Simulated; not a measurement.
# CH, r2SCAN: a self-consistent calculation at fixed positions

Program: an electronic-structure code (development build), plane waves with its own PAW datasets. The cell is a known structure type with other elements put in, at an estimated volume. It was generated, and needn't be a real material.

## Input

Lengths are in Å, energies in eV and positions fractional. Keys for the starting density, mixing and convergence are left out.

```yaml
crystal:
  lattice:
    - [1.181593, 2.046577, 0.0]
    - [-1.181593, 2.046577, 0.0]
    - [0.0, 0.0, 2.314124]
  atoms:
    - { symbol: C, position: [0.0, 0.0, 0.0] }
    - { symbol: H, position: [0.3333, 0.3334, 0.5] }
kpoints:
  mp_grid: { grid: [9, 9, 8], shift: [0.0, 0.0, 0.0] }
magnetization:
  spin_polarized: false
scf:
  occupations: { method: fermi_dirac }
  lower_state_search: "off"
hamiltonian:
  pseudopotentials: { kind: paw }
  xc: r2scan
basis:
  ecutwfc: 500
```

## Result

- Free energy: -261.8351 eV per cell, -130.9176 eV per atom (its zero depends on the PAW datasets)
- Energy extrapolated to zero smearing: -261.8269 eV per cell
- Valence electrons: 5
- k-points at the start of the run: 125
- Spin: not polarised

Electrons near each atom are the smooth valence density's integral over a sphere (radii in Å: C 1.06, H 0.66). The spheres may overlap, only waves up to 11 Å⁻¹ are summed, and the values aren't ionic charges.

| Atom | Electrons |
|---|---|
| C 1 | 3.29 |
| H 2 | 0.54 |

Long-wave Fourier components of the smooth valence density, as the integral over the cell of the density times exp(-iG·r), in electrons:

| h k l | d, Å | Re | Im |
|---|---|---|---|
| 0 0 1 | 2.314 | 1.06 | 0.00 |
| 0 1 0 | 2.047 | 0.96 | -0.30 |
| 1 0 0 | 2.047 | 0.96 | -0.30 |
| 1 1 0 | 2.047 | 0.96 | 0.30 |
| 0 1 1 | 1.533 | 0.52 | 0.16 |
| 0 1 -1 | 1.533 | 0.52 | 0.16 |
| 1 0 1 | 1.533 | 0.52 | 0.16 |
| 1 0 -1 | 1.533 | 0.52 | 0.16 |
| 1 1 1 | 1.533 | 0.52 | -0.16 |
| 1 1 -1 | 1.533 | 0.52 | -0.16 |
| 1 2 0 | 1.182 | 0.19 | 0.00 |
| 1 -1 0 | 1.182 | 0.19 | 0.00 |
| 2 1 0 | 1.182 | 0.19 | 0.00 |
| 0 0 2 | 1.157 | 0.15 | 0.00 |

This state isn't known to be the ground state.
